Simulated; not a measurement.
# Bi2Pb4Te2Se5, r2SCAN: a self-consistent calculation at fixed positions

Program: an electronic-structure code (development build), plane waves with its own PAW datasets. The cell is a known structure type with other elements put in, at an estimated volume. It was generated, and needn't be a real material.

## Input

Lengths are in Å, energies in eV and positions fractional. Keys for the starting density, mixing and convergence are left out.

```yaml
crystal:
  lattice:
    - [2.149152, 3.722433, 0.0]
    - [-2.149152, 3.722433, 0.0]
    - [0.0, -2.481622, 24.120162]
  atoms:
    - { symbol: Bi, position: [0.54632, 0.54632, 0.63896] }
    - { symbol: Bi, position: [0.45368, 0.45368, 0.36104] }
    - { symbol: Pb, position: [0.92812, 0.92812, 0.78436] }
    - { symbol: Pb, position: [0.07188, 0.07188, 0.21564] }
    - { symbol: Pb, position: [0.3094, 0.3094, 0.9282] }
    - { symbol: Pb, position: [0.6906, 0.6906, 0.0718] }
    - { symbol: Te, position: [0.85456, 0.85456, 0.56368] }
    - { symbol: Te, position: [0.14544, 0.14544, 0.43632] }
    - { symbol: Se, position: [0.23765, 0.23765, 0.71295] }
    - { symbol: Se, position: [0.76235, 0.76235, 0.28705] }
    - { symbol: Se, position: [0.61879, 0.61879, 0.85637] }
    - { symbol: Se, position: [0.38121, 0.38121, 0.14363] }
    - { symbol: Se, position: [0.0, 0.0, 0.0] }
kpoints:
  mp_grid: { grid: [5, 5, 1], shift: [0.5, 0.5, 0.5] }
magnetization:
  spin_polarized: false
scf:
  occupations: { method: methfessel_paxton, width: 0.2765 }
  lower_state_search: "off"
hamiltonian:
  pseudopotentials: { kind: paw }
  xc: r2scan
basis:
  ecutwfc: 500
```

## Result

- Free energy: -113892.6986 eV per cell, -8760.9768 eV per atom (its zero depends on the PAW datasets)
- Energy extrapolated to zero smearing: -113892.6989 eV per cell
- Valence electrons: 198
- k-points at the start of the run: 9
- Spin: not polarised

Electrons near each atom are the smooth valence density's integral over a sphere (radii in Å: Bi 1.40, Pb 1.40, Te 1.40, Se 1.40). The spheres may overlap, only waves up to 11 Å⁻¹ are summed, and the values aren't ionic charges.

| Atom | Electrons |
|---|---|
| Bi 1 | 12.65 |
| Bi 2 | 12.65 |
| Pb 3 | 11.88 |
| Pb 4 | 11.88 |
| Pb 5 | 11.87 |
| Pb 6 | 11.87 |
| Te 7 | 14.03 |
| Te 8 | 14.03 |
| Se 9 | 15.03 |
| Se 10 | 15.03 |
| Se 11 | 15.04 |
| Se 12 | 15.04 |
| Se 13 | 15.03 |

Long-wave Fourier components of the smooth valence density, as its integral over the cell times exp(-iG·r), in electrons:

| h k l | d, Å | Re | Im |
|---|---|---|---|
| 0 0 1 | 24.120 | 10.8 | 0.00 |
| 0 0 2 | 12.060 | -10.7 | 0.00 |
| 0 0 3 | 8.040 | 9.98 | 0.00 |
| 0 0 4 | 6.030 | -8.48 | 0.00 |
| 0 0 5 | 4.824 | 6.70 | 0.00 |
| 0 0 6 | 4.020 | -4.57 | 0.00 |
| 0 1 0 | 3.717 | 0.99 | 0.00 |
| 1 0 0 | 3.717 | 0.99 | 0.00 |
| 1 1 -1 | 3.717 | 1.00 | 0.00 |
| 0 1 -1 | 3.703 | -1.85 | 0.00 |
| 1 0 -1 | 3.703 | -1.85 | 0.00 |
| 1 1 0 | 3.703 | -1.85 | 0.00 |
| 0 1 1 | 3.646 | -3.01 | 0.00 |
| 1 0 1 | 3.646 | -3.01 | 0.00 |

This state isn't known to be the ground state.
